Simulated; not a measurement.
# Na2O8Pt6, PBE: a self-consistent calculation at fixed positions

Program: an electronic-structure code (development build), plane waves with its own PAW datasets. The cell is a slab in vacuum. It was generated, and needn't be a real material.

## Input

Lengths are in Å, energies in eV and positions fractional. Keys for the starting density, mixing and convergence are left out.

```yaml
crystal:
  lattice:
    - [5.801896, 0.0, 0.0]
    - [-0.153823, 5.73502, 0.0]
    - [0.0, 0.0, 14.611521]
  atoms:
    - { symbol: Na, position: [0.002477, 0.030579, 0.239376] }
    - { symbol: Na, position: [0.490768, 0.493955, 0.046682] }
    - { symbol: O, position: [0.245091, 0.300826, 0.328938] }
    - { symbol: O, position: [0.756622, 0.277302, 0.140586] }
    - { symbol: O, position: [0.257794, 0.770977, 0.148528] }
    - { symbol: O, position: [0.739894, 0.8029, 0.335767] }
    - { symbol: O, position: [0.743568, 0.781767, 0.14019] }
    - { symbol: O, position: [0.252646, 0.800086, 0.334811] }
    - { symbol: O, position: [0.750027, 0.300184, 0.328171] }
    - { symbol: O, position: [0.243301, 0.270713, 0.148045] }
    - { symbol: Pt, position: [0.508493, 0.286667, 0.239527] }
    - { symbol: Pt, position: [0.987898, 0.498052, 0.143422] }
    - { symbol: Pt, position: [0.489584, 0.802319, 0.236594] }
    - { symbol: Pt, position: [0.004452, 0.55235, 0.335875] }
    - { symbol: Pt, position: [0.753932, 0.00939, 0.042034] }
    - { symbol: Pt, position: [0.23176, 3.5e-05, 0.053185] }
kpoints:
  mp_grid: { grid: [3, 3, 1], shift: [0.5, 0.0, 0.0] }
magnetization:
  spin_polarized: false
scf:
  occupations: { method: fermi_dirac, width: 0.0464 }
  lower_state_search: "off"
hamiltonian:
  pseudopotentials: { kind: paw }
  xc: pbe
basis:
  ecutwfc: 420
```

## Result

- Free energy: -82633.0544 eV per cell, -5164.5659 eV per atom (its zero depends on the PAW datasets)
- Energy extrapolated to zero smearing: -82633.0028 eV per cell
- Valence electrons: 174
- k-points at the start of the run: 5
- Spin: not polarised

Electrons near each atom are the smooth valence density's integral over a sphere (radii in Å: Na 1.40, O 0.95, Pt 1.40). The spheres may overlap, only waves up to 11 Å⁻¹ are summed, and the values aren't ionic charges.

| Atom | Electrons |
|---|---|
| Na 1 | 8.48 |
| Na 2 | 8.29 |
| O 3 | 5.53 |
| O 4 | 5.78 |
| O 5 | 5.78 |
| O 6 | 5.49 |
| O 7 | 5.67 |
| O 8 | 5.57 |
| O 9 | 5.59 |
| O 10 | 5.69 |
| Pt 11 | 17.28 |
| Pt 12 | 17.32 |
| Pt 13 | 17.37 |
| Pt 14 | 16.99 |
| Pt 15 | 16.94 |
| Pt 16 | 16.99 |

Long-wave Fourier components of the smooth valence density, as its integral over the cell times exp(-iG·r), in electrons:

| h k l | d, Å | Re | Im |
|---|---|---|---|
| 0 0 1 | 14.611 | 49.8 | -125 |
| 0 0 2 | 7.306 | -35.2 | -33.0 |
| 1 0 0 | 5.800 | 1.93 | 0.08 |
| 0 1 0 | 5.735 | 2.77 | 1.58 |
| 1 0 1 | 5.391 | -6.59 | 0.51 |
| 1 0 -1 | 5.391 | -4.19 | 2.04 |
| 0 1 1 | 5.338 | 21.4 | 4.12 |
| 0 1 -1 | 5.338 | 18.4 | -12.0 |
| 0 0 3 | 4.870 | 18.3 | -8.06 |
| 1 0 2 | 4.542 | 5.39 | 6.73 |
| 1 0 -2 | 4.542 | 5.89 | -2.60 |
| 0 1 2 | 4.511 | 13.1 | -11.1 |
| 0 1 -2 | 4.511 | 23.1 | 10.4 |
| 1 -1 0 | 4.134 | -13.6 | -2.48 |

This state isn't known to be the ground state.
